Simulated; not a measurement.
# RbIr, a composed functional: a self-consistent calculation at fixed positions

Program: an electronic-structure code (development build), plane waves with its own PAW datasets. The cell is a known structure type with other elements put in, at an estimated volume. It was generated, and needn't be a real material.

## Input

Lengths are in Å, energies in eV and positions fractional. Keys for the starting density, mixing and convergence are left out.

```yaml
crystal:
  lattice:
    - [3.69426634, 0.0, 0.0]
    - [0.0, 3.69426634, 0.0]
    - [0.0, 0.0, 3.69426634]
  atoms:
    - { symbol: Rb, position: [0.5, 0.5, 0.5] }
    - { symbol: Ir, position: [0.0, 0.0, 0.0], spin: 1.0 }
kpoints:
  mp_grid: { grid: [5, 5, 5], shift: [0, 0, 0] }
magnetization:
  spin_polarized: true
scf:
  occupations: { method: gaussian, width: 0.0648 }
hamiltonian:
  pseudopotentials: { kind: paw }
  xc: { exchange: pbesol, correlation: pbesol, exx: { coeff: 0.4 } }
basis:
  ecutwfc: 420
```

## Result

- Free energy: -15097.6656 eV per cell, -7548.8328 eV per atom (its zero depends on the PAW datasets)
- Energy extrapolated to zero smearing: -15097.6656 eV per cell
- Valence electrons: 26
- k-points at the start of the run: 10
- Spin: collinear
- Total spin moment of the cell: about 2.0 μB

Electrons near each atom are the smooth valence density's integral over a sphere (radii in Å: Rb 1.40, Ir 1.40). The spheres may overlap, only waves up to 11 Å⁻¹ are summed, and the values aren't ionic charges. The spin moments are the program's own, from other spheres that don't overlap.

| Atom | Electrons | Spin moment, μB |
|---|---|---|
| Rb 1 | 7.60 | 0.01 |
| Ir 2 | 15.62 | 1.84 |

Long-wave Fourier components of the smooth valence density, as its integral over the cell times exp(-iG·r), in electrons:

| h k l | d, Å | Re | Im |
|---|---|---|---|
| 0 0 1 | 3.694 | 6.63 | 0.00 |
| 0 1 0 | 3.694 | 6.63 | 0.00 |
| 1 0 0 | 3.694 | 6.63 | 0.00 |
| 0 1 1 | 2.612 | 12.0 | 0.00 |
| 0 1 -1 | 2.612 | 11.9 | 0.00 |
| 1 0 1 | 2.612 | 11.9 | 0.00 |
| 1 0 -1 | 2.612 | 12.0 | 0.00 |
| 1 1 0 | 2.612 | 12.0 | 0.00 |
| 1 -1 0 | 2.612 | 11.9 | 0.00 |
| 1 1 1 | 2.133 | 4.16 | 0.00 |
| 1 1 -1 | 2.133 | 4.16 | 0.00 |
| 1 -1 1 | 2.133 | 4.25 | 0.00 |
| 1 -1 -1 | 2.133 | 4.16 | 0.00 |
| 0 0 2 | 1.847 | 6.24 | 0.00 |

This state isn't known to be the ground state.
